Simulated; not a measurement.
# H4Sr2, r2SCAN0: a self-consistent calculation at fixed positions

Program: an electronic-structure code (development build), plane waves with its own PAW datasets. The cell is a known structure type with other elements put in, then strained and with its atoms displaced. It was generated, and needn't be a real material.

## Input

Lengths are in Å, energies in eV and positions fractional. Keys for the starting density, mixing and convergence are left out.

```yaml
crystal:
  lattice:
    - [3.321132, 2.196867, 0.011008]
    - [3.412163, -2.340408, -0.082067]
    - [2.247885, -0.199225, -7.379422]
  atoms:
    - { symbol: H, position: [0.432897, 0.133082, 0.939622] }
    - { symbol: H, position: [0.914782, 0.540937, 0.56041] }
    - { symbol: H, position: [0.541191, 0.885625, 0.071658] }
    - { symbol: H, position: [0.101912, 0.477098, 0.425745] }
    - { symbol: Sr, position: [0.199496, 0.79075, 0.768763] }
    - { symbol: Sr, position: [0.814399, 0.180112, 0.270965] }
kpoints:
  mp_grid: { grid: [3, 3, 2], shift: [0, 0, 0] }
magnetization:
  spin_polarized: false
scf:
  occupations: { method: fermi_dirac }
hamiltonian:
  pseudopotentials: { kind: paw }
  xc: r2scan0
basis:
  ecutwfc: 500
```

## Result

The hybrid ran on the mesh above. Its free energy and density were then corrected to a 5×5×3 mesh, by adding the change that an r2SCAN run showed between the two meshes.

- Free energy: -7172.7648 eV per cell, -1195.4608 eV per atom (its zero depends on the PAW datasets)
- Valence electrons: 24
- k-points at the start of the run: 10
- Spin: not polarised

Electrons near each atom are the smooth valence density's integral over a sphere (radii in Å: H 0.66, Sr 1.40). The spheres may overlap, only waves up to 11 Å⁻¹ are summed, and the values aren't ionic charges.

| Atom | Electrons |
|---|---|
| H 1 | 0.61 |
| H 2 | 0.60 |
| H 3 | 0.59 |
| H 4 | 0.62 |
| Sr 5 | 7.96 |
| Sr 6 | 7.96 |

Long-wave Fourier components of the smooth valence density, as the integral over the cell of the density times exp(-iG·r), in electrons:

| h k l | d, Å | Re | Im |
|---|---|---|---|
| 0 0 1 | 7.351 | -0.09 | -0.13 |
| 0 1 0 | 3.751 | 3.31 | 0.40 |
| 0 0 2 | 3.675 | -9.12 | 2.83 |
| 0 1 1 | 3.666 | -7.74 | 0.20 |
| 1 0 0 | 3.655 | 3.66 | -0.36 |
| 1 0 1 | 3.470 | 7.11 | -1.75 |
| 1 1 1 | 3.331 | -0.22 | -0.10 |
| 1 1 0 | 3.209 | 6.92 | 0.63 |
| 1 0 -1 | 3.106 | -11.1 | -0.85 |
| 0 1 -1 | 3.090 | 10.5 | 1.72 |
| 0 1 2 | 2.952 | -1.90 | 0.26 |
| 1 1 2 | 2.885 | -11.3 | 1.86 |
| 1 0 2 | 2.792 | -1.90 | 0.97 |
| 1 1 -1 | 2.663 | 0.09 | -0.18 |

This state isn't known to be the ground state.
